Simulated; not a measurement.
# F6Cl2, PBE: a self-consistent calculation at fixed positions

Program: an electronic-structure code (development build), plane waves with its own PAW datasets. The cell is a known structure type with other elements put in, then strained and with its atoms displaced. It was generated, and needn't be a real material.

## Input

Lengths are in Å, energies in eV and positions fractional. Keys for the starting density, mixing and convergence are left out.

```yaml
crystal:
  lattice:
    - [2.585061, 3.666981, 0.016807]
    - [2.60279, -3.679881, -0.018184]
    - [0.001716, -0.031729, -6.599823]
  atoms:
    - { symbol: F, position: [0.106558, 0.854454, 0.031521] }
    - { symbol: F, position: [0.866776, 0.089304, 0.534463] }
    - { symbol: F, position: [0.563146, 0.440128, 0.786057] }
    - { symbol: F, position: [0.467972, 0.58017, 0.288661] }
    - { symbol: F, position: [0.2379, 0.774664, 0.694609] }
    - { symbol: F, position: [0.777903, 0.230761, 0.178965] }
    - { symbol: Cl, position: [0.311415, 0.63445, 0.93605] }
    - { symbol: Cl, position: [0.664194, 0.35383, 0.439806] }
kpoints:
  mp_grid: { grid: [4, 4, 3], shift: [0.5, 0.5, 0.0] }
magnetization:
  spin_polarized: false
scf:
  occupations: { method: fermi_dirac }
  lower_state_search: "off"
hamiltonian:
  pseudopotentials: { kind: paw }
  xc: pbe
basis:
  ecutwfc: 420
```

## Result

- Free energy: -6996.4910 eV per cell, -874.5614 eV per atom (its zero depends on the PAW datasets)
- Energy extrapolated to zero smearing: -6996.4900 eV per cell
- Valence electrons: 56
- k-points at the start of the run: 24
- Spin: not polarised

Electrons near each atom are the smooth valence density's integral over a sphere (radii in Å: F 0.96, Cl 1.28). The spheres may overlap, only waves up to 11 Å⁻¹ are summed, and the values aren't ionic charges.

| Atom | Electrons |
|---|---|
| F 1 | 6.65 |
| F 2 | 6.58 |
| F 3 | 6.57 |
| F 4 | 6.59 |
| F 5 | 6.57 |
| F 6 | 6.51 |
| Cl 7 | 6.44 |
| Cl 8 | 6.12 |

Long-wave Fourier components of the smooth valence density, as its integral over the cell times exp(-iG·r), in electrons:

| h k l | d, Å | Re | Im |
|---|---|---|---|
| 0 0 1 | 6.600 | 0.43 | 0.51 |
| 0 1 0 | 4.247 | -6.21 | 1.98 |
| 1 0 0 | 4.228 | -5.26 | 1.61 |
| 1 -1 0 | 3.673 | -4.86 | -0.11 |
| 0 1 1 | 3.581 | -7.96 | 7.56 |
| 1 0 -1 | 3.568 | -6.63 | -8.75 |
| 0 1 -1 | 3.562 | 4.88 | 7.36 |
| 1 0 1 | 3.552 | 9.77 | -8.94 |
| 0 0 2 | 3.300 | -2.48 | -2.33 |
| 1 -1 -1 | 3.223 | -7.09 | -5.16 |
| 1 -1 1 | 3.197 | 3.49 | -5.94 |
| 0 1 2 | 2.613 | 10.6 | -10.2 |
| 1 0 -2 | 2.608 | 11.6 | 9.90 |
| 0 1 -2 | 2.598 | 11.7 | 10.0 |

This state isn't known to be the ground state.
